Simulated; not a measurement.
# S4Rh6Au2, r2SCAN: a self-consistent calculation at fixed positions

Program: an electronic-structure code (development build), plane waves with its own PAW datasets. The cell is a known structure type with other elements put in, then strained and with its atoms displaced. It was generated, and needn't be a real material.

## Input

Lengths are in Å, energies in eV and positions fractional. Keys for the starting density, mixing and convergence are left out.

```yaml
crystal:
  lattice:
    - [3.486105, 2.135735, 5.002621]
    - [-3.629104, 1.966854, 5.16757]
    - [-0.217755, -4.173655, 5.113236]
  atoms:
    - { symbol: S, position: [0.157958, 0.140304, 0.132177] }
    - { symbol: S, position: [0.363857, 0.36075, 0.363174] }
    - { symbol: S, position: [0.853417, 0.860552, 0.869843] }
    - { symbol: S, position: [0.625139, 0.639116, 0.63806] }
    - { symbol: Rh, position: [0.964182, 0.52544, 0.246214] }
    - { symbol: Rh, position: [0.254662, 0.97159, 0.527706] }
    - { symbol: Rh, position: [0.53638, 0.245255, 0.961382] }
    - { symbol: Rh, position: [0.032651, 0.464008, 0.748245] }
    - { symbol: Rh, position: [0.765038, 0.030252, 0.458204] }
    - { symbol: Rh, position: [0.489669, 0.738423, 0.036093] }
    - { symbol: Au, position: [0.993471, 0.011144, 0.004124] }
    - { symbol: Au, position: [0.506978, 0.478915, 0.511576] }
kpoints:
  mp_grid: { grid: [3, 3, 3], shift: [0.5, 0.0, 0.5] }
magnetization:
  spin_polarized: false
scf:
  occupations: { method: gaussian, width: 0.0109 }
  lower_state_search: "off"
hamiltonian:
  pseudopotentials: { kind: paw }
  xc: r2scan
basis:
  ecutwfc: 500
```

## Result

- Free energy: -68435.1118 eV per cell, -5702.9260 eV per atom (its zero depends on the PAW datasets)
- Energy extrapolated to zero smearing: -68435.1110 eV per cell
- Valence electrons: 164
- k-points at the start of the run: 14
- Spin: not polarised

Electrons near each atom are the smooth valence density's integral over a sphere (radii in Å: S 1.32, Rh 1.40, Au 1.40). The spheres may overlap, only waves up to 11 Å⁻¹ are summed, and the values aren't ionic charges.

| Atom | Electrons |
|---|---|
| S 1 | 5.56 |
| S 2 | 5.62 |
| S 3 | 5.52 |
| S 4 | 5.64 |
| Rh 5 | 15.91 |
| Rh 6 | 15.92 |
| Rh 7 | 15.99 |
| Rh 8 | 15.91 |
| Rh 9 | 15.91 |
| Rh 10 | 15.92 |
| Au 11 | 18.30 |
| Au 12 | 18.50 |

Long-wave Fourier components of the smooth valence density, as its integral over the cell times exp(-iG·r), in electrons:

| h k l | d, Å | Re | Im |
|---|---|---|---|
| 0 0 1 | 5.775 | 0.43 | -0.29 |
| 1 0 0 | 5.731 | -0.30 | 3.62 |
| 0 1 0 | 5.693 | -0.50 | -4.51 |
| 1 1 1 | 5.090 | -3.14 | -0.56 |
| 0 1 1 | 4.969 | 11.6 | -1.02 |
| 1 1 0 | 4.804 | 10.3 | -0.78 |
| 1 0 1 | 4.660 | 11.5 | 0.61 |
| 1 0 -1 | 3.656 | 6.30 | 4.09 |
| 1 -1 0 | 3.552 | 10.2 | 0.29 |
| 0 1 -1 | 3.510 | 5.73 | 2.92 |
| 1 2 1 | 3.282 | 28.9 | 0.79 |
| 1 1 2 | 3.265 | 25.0 | 0.19 |
| 2 1 1 | 3.201 | 29.5 | -2.61 |
| 1 -1 -1 | 3.111 | 0.10 | 3.54 |

This state isn't known to be the ground state.
